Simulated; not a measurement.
# Ho4Sb8Ir4, PBE: a self-consistent calculation at fixed positions

Program: an electronic-structure code (development build), plane waves with its own PAW datasets. The cell is a known structure type with other elements put in, then strained and with its atoms displaced. It was generated, and needn't be a real material.

## Input

Lengths are in Å, energies in eV and positions fractional. Keys for the starting density, mixing and convergence are left out.

```yaml
crystal:
  lattice:
    - [-0.143555, 0.360578, 9.456026]
    - [4.605133, 0.07316, -0.069073]
    - [2.512115, 8.545435, -4.435833]
  atoms:
    - { symbol: Ho, position: [0.259236, 0.010088, 0.995556] }
    - { symbol: Ho, position: [0.743271, 0.009147, 0.991462] }
    - { symbol: Sb, position: [0.085894, 0.41822, 0.158181] }
    - { symbol: Sb, position: [0.921858, 0.577258, 0.839429] }
    - { symbol: Sb, position: [0.574497, 0.4186, 0.149557] }
    - { symbol: Sb, position: [0.41726, 0.574541, 0.83814] }
    - { symbol: Ho, position: [0.723598, 0.78189, 0.434972] }
    - { symbol: Ho, position: [0.285024, 0.210214, 0.561541] }
    - { symbol: Sb, position: [0.635552, 0.203054, 0.588562] }
    - { symbol: Sb, position: [0.045955, 0.792604, 0.422398] }
    - { symbol: Sb, position: [0.382196, 0.789184, 0.425684] }
    - { symbol: Sb, position: [0.953068, 0.175076, 0.591722] }
    - { symbol: Ir, position: [0.383291, 0.35935, 0.298957] }
    - { symbol: Ir, position: [0.082416, 0.629007, 0.708102] }
    - { symbol: Ir, position: [0.640622, 0.645737, 0.711869] }
    - { symbol: Ir, position: [0.913607, 0.358878, 0.287272] }
kpoints:
  mp_grid: { grid: [2, 4, 2], shift: [0.5, 0.5, 0.5] }
magnetization:
  spin_polarized: false
scf:
  occupations: { method: fermi_dirac }
  lower_state_search: "off"
hamiltonian:
  pseudopotentials: { kind: paw }
  xc: pbe
basis:
  ecutwfc: 420
```

## Result

- Free energy: -144892.4622 eV per cell, -9055.7789 eV per atom (its zero depends on the PAW datasets)
- Energy extrapolated to zero smearing: -144891.0749 eV per cell
- Valence electrons: 272
- k-points at the start of the run: 8
- Spin: not polarised

Electrons near each atom are the smooth valence density's integral over a sphere (radii in Å: Ho 1.40, Sb 1.40, Ir 1.40). The spheres may overlap, only waves up to 11 Å⁻¹ are summed, and the values aren't ionic charges.

| Atom | Electrons |
|---|---|
| Ho 1 | 18.83 |
| Ho 2 | 18.82 |
| Sb 3 | 13.35 |
| Sb 4 | 13.53 |
| Sb 5 | 13.17 |
| Sb 6 | 13.18 |
| Ho 7 | 19.07 |
| Ho 8 | 19.07 |
| Sb 9 | 13.39 |
| Sb 10 | 13.34 |
| Sb 11 | 13.36 |
| Sb 12 | 13.34 |
| Ir 13 | 16.12 |
| Ir 14 | 16.27 |
| Ir 15 | 16.23 |
| Ir 16 | 16.07 |

Long-wave Fourier components of the smooth valence density, as its integral over the cell times exp(-iG·r), in electrons:

| h k l | d, Å | Re | Im |
|---|---|---|---|
| 0 0 1 | 8.667 | -31.0 | 4.21 |
| 1 0 0 | 8.564 | 2.90 | 2.15 |
| 1 0 -1 | 8.032 | 3.96 | -2.35 |
| 1 0 1 | 5.104 | -7.42 | 1.54 |
| 1 0 -2 | 4.768 | -8.28 | -0.95 |
| 2 0 -1 | 4.716 | -26.1 | 1.63 |
| 0 1 1 | 4.485 | -22.6 | -2.04 |
| 0 1 0 | 4.411 | -19.1 | -1.95 |
| 0 0 2 | 4.333 | 15.6 | 1.25 |
| 2 0 0 | 4.282 | -9.60 | 2.93 |
| 1 -1 -1 | 4.189 | -18.8 | 1.55 |
| 1 1 0 | 4.085 | -18.0 | 2.58 |
| 2 0 -2 | 4.016 | -6.28 | 2.55 |
| 1 1 1 | 3.788 | 8.94 | -1.90 |

This state isn't known to be the ground state.
